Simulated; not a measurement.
# Te6Ta4, a composed functional: a self-consistent calculation at fixed positions

Program: an electronic-structure code (development build), plane waves with its own PAW datasets. The cell is strained, with displaced atoms. It was generated, and needn't be a real material.

## Input

Lengths are in Å, energies in eV and positions fractional. Keys for the starting density, mixing and convergence are left out.

```yaml
crystal:
  lattice:
    - [-0.089779, 3.523257, -0.008978]
    - [0.591883, -1.789711, 7.366459]
    - [9.925561, -2.024557, 0.271936]
  atoms:
    - { symbol: Te, position: [0.115343, 0.230751, 0.96703] }
    - { symbol: Te, position: [0.910621, 0.756076, 0.029495] }
    - { symbol: Ta, position: [0.24967, 0.072073, 0.387595] }
    - { symbol: Ta, position: [0.714372, 0.92193, 0.603748] }
    - { symbol: Ta, position: [0.429716, 0.968282, 0.859523] }
    - { symbol: Ta, position: [0.573149, 0.032115, 0.14478] }
    - { symbol: Te, position: [0.147908, 0.651611, 0.71466] }
    - { symbol: Te, position: [0.814679, 0.329272, 0.303247] }
    - { symbol: Te, position: [0.409764, 0.208578, 0.646834] }
    - { symbol: Te, position: [0.593456, 0.773664, 0.365246] }
kpoints:
  mp_grid: { grid: [5, 3, 2], shift: [0.0, 0.0, 0.5] }
magnetization:
  spin_polarized: false
scf:
  occupations: { method: fermi_dirac }
  lower_state_search: "off"
hamiltonian:
  pseudopotentials: { kind: paw }
  xc:
    exchange: { pbe: { weight: 1.0, kappa: 0.724, mu: 0.2587 } }
    correlation: pbe
basis:
  ecutwfc: 420
```

## Result

- Free energy: -82005.9918 eV per cell, -8200.5992 eV per atom (its zero depends on the PAW datasets)
- Energy extrapolated to zero smearing: -82005.9177 eV per cell
- Valence electrons: 148
- k-points at the start of the run: 15
- Spin: not polarised

Electrons near each atom are the smooth valence density's integral over a sphere (radii in Å: Te 1.40, Ta 1.40). The spheres may overlap, only waves up to 11 Å⁻¹ are summed, and the values aren't ionic charges.

| Atom | Electrons |
|---|---|
| Te 1 | 14.27 |
| Te 2 | 14.22 |
| Ta 3 | 11.41 |
| Ta 4 | 11.32 |
| Ta 5 | 11.30 |
| Ta 6 | 11.25 |
| Te 7 | 14.20 |
| Te 8 | 14.31 |
| Te 9 | 14.32 |
| Te 10 | 14.28 |

Long-wave Fourier components of the smooth valence density, as its integral over the cell times exp(-iG·r), in electrons:

| h k l | d, Å | Re | Im |
|---|---|---|---|
| 0 0 1 | 9.824 | -1.48 | 0.79 |
| 0 1 0 | 7.344 | 35.6 | -0.13 |
| 0 1 1 | 6.189 | -5.03 | -0.48 |
| 0 1 -1 | 5.617 | 6.38 | 0.94 |
| 0 0 2 | 4.912 | -3.17 | 3.67 |
| 0 1 2 | 4.288 | 12.4 | 1.13 |
| 0 1 -2 | 3.905 | 9.04 | 2.74 |
| 0 2 0 | 3.672 | -26.7 | -4.86 |
| 0 2 1 | 3.559 | 9.22 | -0.17 |
| 1 -1 -1 | 3.417 | -4.15 | -0.69 |
| 1 0 -1 | 3.385 | -6.55 | -3.82 |
| 1 0 0 | 3.355 | -5.49 | -0.07 |
| 1 -1 0 | 3.333 | -8.63 | -2.77 |
| 0 2 -1 | 3.331 | -16.1 | -3.15 |

This state isn't known to be the ground state.
